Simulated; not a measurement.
# N4W4, PBEsol: a self-consistent calculation at fixed positions

Program: an electronic-structure code (development build), plane waves with its own PAW datasets. The cell matches entry 1538664 of the Crystallography Open Database, at 1.014 times its volume per atom.

## Input

Lengths are in Å, energies in eV and positions fractional. Keys for the starting density, mixing and convergence are left out.

```yaml
crystal:
  lattice:
    - [4.149546, 0.0, 0.0]
    - [0.0, 4.149546, 0.0]
    - [0.0, 0.0, 4.149546]
  atoms:
    - { symbol: "N", position: [0.5, 0.0, 0.0] }
    - { symbol: "N", position: [0.0, 0.0, 0.5] }
    - { symbol: "N", position: [0.0, 0.5, 0.0] }
    - { symbol: "N", position: [0.5, 0.5, 0.5] }
    - { symbol: W, position: [0.0, 0.0, 0.0] }
    - { symbol: W, position: [0.0, 0.5, 0.5] }
    - { symbol: W, position: [0.5, 0.5, 0.0] }
    - { symbol: W, position: [0.5, 0.0, 0.5] }
kpoints:
  mp_grid: { grid: [4, 4, 4], shift: [0.5, 0.5, 0.5] }
magnetization:
  spin_polarized: false
scf:
  occupations: { method: cold, width: 0.0146 }
  lower_state_search: "off"
hamiltonian:
  pseudopotentials: { kind: paw }
  xc: pbesol
basis:
  ecutwfc: 420
```

## Result

- Free energy: -42537.7819 eV per cell, -5317.2227 eV per atom (its zero depends on the PAW datasets)
- Energy extrapolated to zero smearing: -42537.7807 eV per cell
- Valence electrons: 76
- k-points at the start of the run: 4
- Spin: not polarised

Electrons near each atom are the smooth valence density's integral over a sphere (radii in Å: N 1.02, W 1.40). The spheres may overlap, only waves up to 11 Å⁻¹ are summed, and the values aren't ionic charges.

| Atom | Electrons |
|---|---|
| N 1 | 5.40 |
| N 2 | 5.40 |
| N 3 | 5.40 |
| N 4 | 5.40 |
| W 5 | 13.48 |
| W 6 | 13.48 |
| W 7 | 13.48 |
| W 8 | 13.48 |

Long-wave Fourier components of the smooth valence density, as its integral over the cell times exp(-iG·r), in electrons:

| h k l | d, Å | Re | Im |
|---|---|---|---|
| 1 1 1 | 2.396 | 11.0 | 0.00 |
| 1 1 -1 | 2.396 | 11.0 | 0.00 |
| 1 -1 1 | 2.396 | 11.0 | 0.00 |
| 1 -1 -1 | 2.396 | 11.0 | 0.00 |
| 0 0 2 | 2.075 | 25.7 | 0.00 |
| 0 2 0 | 2.075 | 25.7 | 0.00 |
| 2 0 0 | 2.075 | 25.7 | 0.00 |
| 0 2 2 | 1.467 | 10.8 | 0.00 |
| 0 2 -2 | 1.467 | 10.8 | 0.00 |
| 2 0 2 | 1.467 | 10.8 | 0.00 |
| 2 0 -2 | 1.467 | 10.8 | 0.00 |
| 2 2 0 | 1.467 | 10.8 | 0.00 |
| 2 -2 0 | 1.467 | 10.8 | 0.00 |

This state isn't known to be the ground state.
